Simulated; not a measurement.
# HB, a composed functional: a self-consistent calculation at fixed positions

Program: an electronic-structure code (development build), plane waves with its own PAW datasets. The system is an isolated atom, molecule or cluster in a periodic box.

## Input

Lengths are in Å, energies in eV and positions fractional. Keys for the starting density, mixing and convergence are left out.

```yaml
crystal:
  lattice:
    - [8.271456, 0.0, 0.0]
    - [0.0, 8.514551, 0.0]
    - [0.0, 0.0, 8.142164]
  atoms:
    - { symbol: H, position: [0.434091294, 0.550546669, 0.469906011], spin: 2.0 }
    - { symbol: B, position: [0.565908706, 0.449453331, 0.530093989], spin: 2.0 }
kpoints:
  mp_grid: { grid: [1, 1, 1], shift: [0, 0, 0] }
magnetization:
  spin_polarized: true
scf:
  occupations: { method: gaussian, width: 0.1353 }
hamiltonian:
  pseudopotentials: { kind: paw }
  xc: { preset: r2scan0, exx: 0.251 }
basis:
  ecutwfc: 500
```

## Result

- Free energy: -167.1224 eV per cell, -83.5612 eV per atom (its zero depends on the PAW datasets)
- Valence electrons: 4
- k-points at the start of the run: 1
- Spin: collinear, with every site's spin moment under 0.01 μB

Electrons near each atom are the smooth valence density's integral over a sphere (radii in Å: H 0.66, B 1.15). The spheres may overlap, only waves up to 11 Å⁻¹ are summed, and the values aren't ionic charges.

| Atom | Electrons |
|---|---|
| H 1 | 0.65 |
| B 2 | 2.03 |

Long-wave Fourier components of the smooth valence density, as its integral over the cell times exp(-iG·r), in electrons:

| h k l | d, Å | Re | Im |
|---|---|---|---|
| 0 1 0 | 8.515 | -3.39 | -0.58 |
| 1 0 0 | 8.271 | -3.21 | 0.73 |
| 0 0 1 | 8.142 | -3.51 | 0.35 |
| 1 1 0 | 5.933 | 3.28 | -0.16 |
| 1 -1 0 | 5.933 | 2.20 | -0.94 |
| 0 1 1 | 5.885 | 3.23 | 0.20 |
| 0 1 -1 | 5.885 | 2.76 | 0.75 |
| 1 0 1 | 5.803 | 2.51 | -0.83 |
| 1 0 -1 | 5.803 | 3.17 | -0.36 |
| 1 1 1 | 4.795 | -2.81 | 0.38 |
| 1 1 -1 | 4.795 | -3.00 | -0.13 |
| 1 -1 1 | 4.795 | -1.51 | 0.87 |
| 1 -1 -1 | 4.795 | -2.43 | 0.67 |
| 0 2 0 | 4.257 | 2.09 | 0.67 |

This state isn't known to be the ground state.
